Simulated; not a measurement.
# Mn2Ag6Br, PBE: a self-consistent calculation at fixed positions

Program: an electronic-structure code (development build), plane waves with its own PAW datasets. The cell is a crystal's, with a point defect. It was generated, and needn't be a real material.

## Input

Lengths are in Å, energies in eV and positions fractional. Keys for the starting density, mixing and convergence are left out.

```yaml
crystal:
  lattice:
    - [8.748409, 0.138661, 0.090175]
    - [0.069331, 4.491849, 0.021279]
    - [0.045087, 0.021279, 4.657466]
  atoms:
    - { symbol: Mn, position: [0.994271, 0.00293, 0.996095] }
    - { symbol: Mn, position: [0.480381, 0.034341, 0.977479] }
    - { symbol: Ag, position: [0.016907, 0.533543, 0.507303] }
    - { symbol: Ag, position: [0.522903, 0.452529, 0.466654] }
    - { symbol: Ag, position: [0.261778, 0.02365, 0.486135] }
    - { symbol: Ag, position: [0.735794, 0.026679, 0.489881] }
    - { symbol: Ag, position: [0.272686, 0.539174, 0.954122] }
    - { symbol: Ag, position: [0.752104, 0.508123, 0.031356] }
    - { symbol: Br, position: [0.758872, 0.049797, 0.960636] }
kpoints:
  mp_grid: { grid: [2, 4, 4], shift: [0.5, 0.0, 0.0] }
magnetization:
  spin_polarized: false
scf:
  occupations: { method: gaussian, width: 0.1629 }
  lower_state_search: "off"
hamiltonian:
  pseudopotentials: { kind: paw }
  xc: pbe
basis:
  ecutwfc: 420
```

## Result

- Free energy: -56112.0057 eV per cell, -6234.6673 eV per atom (its zero depends on the PAW datasets)
- Energy extrapolated to zero smearing: -56111.8830 eV per cell
- Valence electrons: 151
- k-points at the start of the run: 16
- Spin: not polarised

Electrons near each atom are the smooth valence density's integral over a sphere (radii in Å: Mn 1.40, Ag 1.40, Br 1.40). The spheres may overlap, only waves up to 11 Å⁻¹ are summed, and the values aren't ionic charges.

| Atom | Electrons |
|---|---|
| Mn 1 | 14.39 |
| Mn 2 | 14.05 |
| Ag 3 | 17.86 |
| Ag 4 | 17.97 |
| Ag 5 | 17.87 |
| Ag 6 | 18.35 |
| Ag 7 | 17.89 |
| Ag 8 | 18.47 |
| Br 9 | 7.41 |

Long-wave Fourier components of the smooth valence density, as its integral over the cell times exp(-iG·r), in electrons:

| h k l | d, Å | Re | Im |
|---|---|---|---|
| 1 0 0 | 8.744 | -4.72 | 5.65 |
| 0 0 1 | 4.657 | -2.51 | -0.30 |
| 0 1 0 | 4.490 | -1.11 | -5.95 |
| 2 0 0 | 4.372 | -10.7 | 1.12 |
| 1 0 1 | 4.144 | 7.21 | 4.97 |
| 1 0 -1 | 4.077 | -5.88 | 0.93 |
| 1 1 0 | 4.046 | 4.71 | 11.4 |
| 1 -1 0 | 3.945 | -5.34 | -7.87 |
| 0 1 1 | 3.247 | -3.45 | 7.07 |
| 2 0 1 | 3.219 | -8.38 | 14.5 |
| 0 1 -1 | 3.218 | -0.49 | 4.03 |
| 2 1 0 | 3.182 | -7.73 | 3.54 |
| 2 0 -1 | 3.156 | -4.02 | 14.5 |
| 2 -1 0 | 3.085 | -5.73 | 7.73 |

This state isn't known to be the ground state.
